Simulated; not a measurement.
# DyO6NbBa2, PBE: a self-consistent calculation at fixed positions

Program: an electronic-structure code (development build), plane waves with its own PAW datasets. The cell is a known structure type with other elements put in, then strained and with its atoms displaced. It was generated, and needn't be a real material.

## Input

Lengths are in Å, energies in eV and positions fractional. Keys for the starting density, mixing and convergence are left out.

```yaml
crystal:
  lattice:
    - [0.059546, 4.031136, 4.310288]
    - [4.480159, -0.023285, 4.393119]
    - [4.44732, 4.081129, 0.009554]
  atoms:
    - { symbol: Dy, position: [0.438065, 0.523324, 0.505692] }
    - { symbol: O, position: [0.729839, 0.247584, 0.260451] }
    - { symbol: O, position: [0.216498, 0.781613, 0.245575] }
    - { symbol: O, position: [0.23347, 0.73542, 0.761203] }
    - { symbol: O, position: [0.697594, 0.285288, 0.778389] }
    - { symbol: O, position: [0.286892, 0.220098, 0.712736] }
    - { symbol: O, position: [0.776433, 0.718792, 0.240424] }
    - { symbol: Nb, position: [0.972239, 6.4e-05, 0.029466] }
    - { symbol: Ba, position: [0.233682, 0.233345, 0.234804] }
    - { symbol: Ba, position: [0.768086, 0.751644, 0.753716] }
kpoints:
  mp_grid: { grid: [4, 4, 4], shift: [0.0, 0.0, 0.0] }
magnetization:
  spin_polarized: false
scf:
  occupations: { method: fermi_dirac }
  lower_state_search: "off"
hamiltonian:
  pseudopotentials: { kind: paw }
  xc: pbe
basis:
  ecutwfc: 420
```

## Result

- Free energy: -30469.6081 eV per cell, -3046.9608 eV per atom (its zero depends on the PAW datasets)
- Energy extrapolated to zero smearing: -30469.2097 eV per cell
- Valence electrons: 89
- k-points at the start of the run: 36
- Spin: not polarised

Electrons near each atom are the smooth valence density's integral over a sphere (radii in Å: Dy 1.40, O 0.95, Nb 1.40, Ba 1.40). The spheres may overlap, only waves up to 11 Å⁻¹ are summed, and the values aren't ionic charges.

| Atom | Electrons |
|---|---|
| Dy 1 | 18.57 |
| O 2 | 5.62 |
| O 3 | 5.84 |
| O 4 | 5.65 |
| O 5 | 5.63 |
| O 6 | 5.65 |
| O 7 | 5.62 |
| Nb 8 | 11.46 |
| Ba 9 | 7.36 |
| Ba 10 | 7.36 |

Long-wave Fourier components of the smooth valence density, as the integral over the cell of the density times exp(-iG·r), in electrons:

| h k l | d, Å | Re | Im |
|---|---|---|---|
| 0 1 0 | 4.987 | -6.35 | 2.35 |
| 1 1 1 | 4.949 | -8.27 | -3.53 |
| 0 0 1 | 4.942 | -5.85 | -1.27 |
| 1 0 0 | 4.862 | -5.35 | -4.59 |
| 0 1 1 | 4.433 | 22.4 | -4.77 |
| 1 1 0 | 4.346 | 23.2 | 7.35 |
| 1 0 1 | 4.067 | 23.0 | 2.73 |
| 1 2 1 | 3.137 | 18.0 | -5.00 |
| 1 0 -1 | 3.071 | 16.0 | 12.0 |
| 1 1 2 | 3.007 | 16.2 | 4.70 |
| 0 1 -1 | 2.996 | 16.9 | 1.82 |
| 1 -1 0 | 2.987 | 15.4 | -0.96 |
| 2 1 1 | 2.944 | 14.1 | 8.75 |
| 1 2 2 | 2.662 | -1.30 | -1.06 |

This state isn't known to be the ground state. Spin polarisation was switched off, and a magnetic state may lie much lower.
